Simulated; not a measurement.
# ThZn2, a composed functional: a self-consistent calculation at fixed positions

Program: an electronic-structure code (development build), plane waves with its own PAW datasets. The cell matches entry 1527750 of the Crystallography Open Database, at 1.027 times its volume per atom.

## Input

Lengths are in Å, energies in eV and positions fractional. Keys for the starting density, mixing and convergence are left out.

```yaml
crystal:
  lattice:
    - [4.236927, 0.0, 0.0]
    - [-2.118463, 3.669289, 0.0]
    - [0.0, 0.0, 4.206663]
  atoms:
    - { symbol: Th, position: [0.0, 0.0, 0.0] }
    - { symbol: Zn, position: [0.3333, 0.6667, 0.5] }
    - { symbol: Zn, position: [0.6666, 0.3333, 0.5] }
kpoints:
  mp_grid: { grid: [3, 3, 3], shift: [0, 0, 0] }
magnetization:
  spin_polarized: false
scf:
  occupations: { method: gaussian, width: 0.0127 }
hamiltonian:
  pseudopotentials: { kind: paw }
  xc:
    exchange: hjs_pbesol
    correlation: pbesol
    exx: { coeff: 0.341, omega: 0.243 }
basis:
  ecutwfc: 420
```

## Result

The hybrid ran on the mesh above. Its free energy and density were then corrected to a 5×5×4 mesh, by adding the change that a PBEsol run showed between the two meshes.

- Free energy: -19712.9274 eV per cell, -6570.9758 eV per atom (its zero depends on the PAW datasets)
- Valence electrons: 36
- k-points at the start of the run: 8
- Spin: not polarised

Electrons near each atom are the smooth valence density's integral over a sphere (radii in Å: Th 1.40, Zn 1.40). The spheres may overlap, only waves up to 11 Å⁻¹ are summed, and the values aren't ionic charges.

| Atom | Electrons |
|---|---|
| Th 1 | 8.35 |
| Zn 2 | 11.56 |
| Zn 3 | 11.56 |

Long-wave Fourier components of the smooth valence density, as its integral over the cell times exp(-iG·r), in electrons:

| h k l | d, Å | Re | Im |
|---|---|---|---|
| 0 0 1 | 4.207 | -13.4 | 0.00 |
| 0 1 0 | 3.669 | -4.05 | 0.00 |
| 1 -1 0 | 3.669 | -4.07 | 0.00 |
| 1 0 0 | 3.669 | -4.07 | 0.00 |
| 0 1 1 | 2.765 | 11.1 | 0.00 |
| 0 1 -1 | 2.765 | 11.1 | 0.00 |
| 1 0 1 | 2.765 | 11.1 | 0.00 |
| 1 0 -1 | 2.765 | 11.1 | 0.00 |
| 1 -1 1 | 2.765 | 11.1 | 0.00 |
| 1 -1 -1 | 2.765 | 11.1 | 0.00 |
| 1 -2 0 | 2.119 | 14.7 | 0.00 |
| 1 1 0 | 2.119 | 14.7 | 0.00 |
| 2 -1 0 | 2.119 | 14.6 | 0.01 |
| 0 0 2 | 2.103 | 14.8 | 0.00 |

This state isn't known to be the ground state.
